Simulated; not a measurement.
# CB2TbNi2, PBE: a self-consistent calculation at fixed positions

Program: an electronic-structure code (development build), plane waves with its own PAW datasets. The cell is a slab in vacuum. It was generated, and needn't be a real material.

## Input

Lengths are in Å, energies in eV and positions fractional. Keys for the starting density, mixing and convergence are left out.

```yaml
crystal:
  lattice:
    - [3.635574, 0.0, 0.0]
    - [1.811938, 5.615782, 0.0]
    - [0.0, 0.0, 19.84760471]
  atoms:
    - { symbol: C, position: [0.929522, 0.190417, 0.57173674] }
    - { symbol: B, position: [0.141131, 0.733058, 0.42826327] }
    - { symbol: B, position: [0.834564, 0.41231, 0.55159865] }
    - { symbol: Tb, position: [0.446195, 0.084564, 0.48517625], spin: -6.0 }
    - { symbol: Ni, position: [0.210185, 0.633674, 0.53089123], spin: 2.0 }
    - { symbol: Ni, position: [0.719113, 0.544548, 0.43944254], spin: 2.0 }
kpoints:
  mp_grid: { grid: [5, 3, 1], shift: [0.5, 0.5, 0.0] }
magnetization:
  spin_polarized: true
  magnetic_field: 50.11
scf:
  occupations: { method: fermi_dirac, width: 0.0105 }
hamiltonian:
  pseudopotentials: { kind: paw }
  xc: pbe
efield:
  axis: 3
  dipole_correction: true
  amplitude: 0.076
basis:
  ecutwfc: 420
```

## Result

- Free energy: -22180.3962 eV per cell, -3696.7327 eV per atom (its zero depends on the PAW datasets)
- Energy extrapolated to zero smearing: -22180.3958 eV per cell
- Valence electrons: 65
- k-points at the start of the run: 8
- Spin: collinear
- Total spin moment of the cell: about 5.0 μB

Electrons near each atom are the smooth valence density's integral over a sphere (radii in Å: C 1.06, B 1.15, Tb 1.40, Ni 1.38). The spheres may overlap, only waves up to 11 Å⁻¹ are summed, and the values aren't ionic charges. The spin moments are the program's own, from other spheres that don't overlap.

| Atom | Electrons | Spin moment, μB |
|---|---|---|
| C 1 | 3.89 | -0.03 |
| B 2 | 2.49 | -0.07 |
| B 3 | 3.46 | 0.00 |
| Tb 4 | 16.67 | 5.74 |
| Ni 5 | 17.47 | -0.23 |
| Ni 6 | 17.55 | -0.17 |

Long-wave Fourier components of the smooth valence density, as its integral over the cell times exp(-iG·r), in electrons:

| h k l | d, Å | Re | Im |
|---|---|---|---|
| 0 0 1 | 19.848 | -61.7 | -3.52 |
| 0 0 2 | 9.924 | 52.6 | 6.19 |
| 0 0 3 | 6.616 | -39.8 | -7.45 |
| 0 1 0 | 5.616 | -14.1 | 6.63 |
| 0 1 1 | 5.404 | 14.3 | -3.71 |
| 0 1 -1 | 5.404 | 11.2 | -8.81 |
| 0 0 4 | 4.962 | 25.9 | 7.11 |
| 0 1 2 | 4.888 | -11.3 | 0.97 |
| 0 1 -2 | 4.888 | -6.92 | 9.43 |
| 0 1 3 | 4.281 | 5.27 | 0.80 |
| 0 1 -3 | 4.281 | 2.35 | -8.04 |
| 0 0 5 | 3.970 | -13.0 | -5.30 |
| 0 1 4 | 3.718 | 2.88 | -1.18 |
| 0 1 -4 | 3.718 | 1.54 | 4.62 |

This state isn't known to be the ground state. An open f shell has many self-consistent states, and a run often ends in a higher one.
